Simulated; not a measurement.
# O4Zr2, r2SCAN: a self-consistent calculation at fixed positions

Program: an electronic-structure code (development build), plane waves with its own PAW datasets. The cell is strained, with displaced atoms. It was generated, and needn't be a real material.

## Input

Lengths are in Å, energies in eV and positions fractional. Keys for the starting density, mixing and convergence are left out.

```yaml
crystal:
  lattice:
    - [3.60803522, 0.01020538, 0.03113612]
    - [0.01020538, 3.6391026, -0.02455743]
    - [0.04492161, -0.03543021, 5.33135723]
  atoms:
    - { symbol: O, position: [0.00062523, 0.51000095, 0.04633431] }
    - { symbol: O, position: [0.00177381, 0.49488087, 0.54292233] }
    - { symbol: O, position: [0.50062676, 0.99860567, 0.44807194] }
    - { symbol: O, position: [0.50534705, 0.00706326, 0.95031706] }
    - { symbol: Zr, position: [0.00789241, 0.00269707, 0.99631037] }
    - { symbol: Zr, position: [0.50137448, 0.5016972, 0.5114129] }
kpoints:
  mp_grid: { grid: [5, 5, 4], shift: [0.0, 0.5, 0.5] }
magnetization:
  spin_polarized: false
scf:
  occupations: { method: fermi_dirac, width: 0.0851 }
  lower_state_search: "off"
hamiltonian:
  pseudopotentials: { kind: paw }
  xc: r2scan
basis:
  ecutwfc: 500
```

## Result

- Free energy: -10667.5038 eV per cell, -1777.9173 eV per atom (its zero depends on the PAW datasets)
- Energy extrapolated to zero smearing: -10667.5038 eV per cell
- Valence electrons: 48
- k-points at the start of the run: 50
- Spin: not polarised

Electrons near each atom are the smooth valence density's integral over a sphere (radii in Å: O 0.95, Zr 1.40). The spheres may overlap, only waves up to 11 Å⁻¹ are summed, and the values aren't ionic charges.

| Atom | Electrons |
|---|---|
| O 1 | 6.00 |
| O 2 | 6.05 |
| O 3 | 5.98 |
| O 4 | 6.03 |
| Zr 5 | 11.72 |
| Zr 6 | 11.71 |

Long-wave Fourier components of the smooth valence density, as its integral over the cell times exp(-iG·r), in electrons:

| h k l | d, Å | Re | Im |
|---|---|---|---|
| 0 0 1 | 5.330 | 0.01 | 0.66 |
| 0 1 0 | 3.639 | 0.00 | -0.06 |
| 1 0 0 | 3.608 | 0.00 | -0.17 |
| 0 1 -1 | 3.024 | 11.7 | 0.29 |
| 1 0 1 | 3.012 | 11.7 | -0.51 |
| 0 1 1 | 2.987 | 12.0 | -0.23 |
| 1 0 -1 | 2.964 | 11.6 | 0.14 |
| 0 0 2 | 2.665 | 24.7 | 0.03 |
| 1 1 0 | 2.569 | -6.79 | 0.07 |
| 1 -1 0 | 2.554 | -6.78 | -0.20 |
| 1 -1 1 | 2.323 | -0.06 | -0.08 |
| 1 1 1 | 2.317 | 0.04 | 0.92 |
| 1 1 -1 | 2.312 | 0.01 | -0.11 |
| 1 -1 -1 | 2.284 | 0.09 | -1.09 |

This state isn't known to be the ground state.
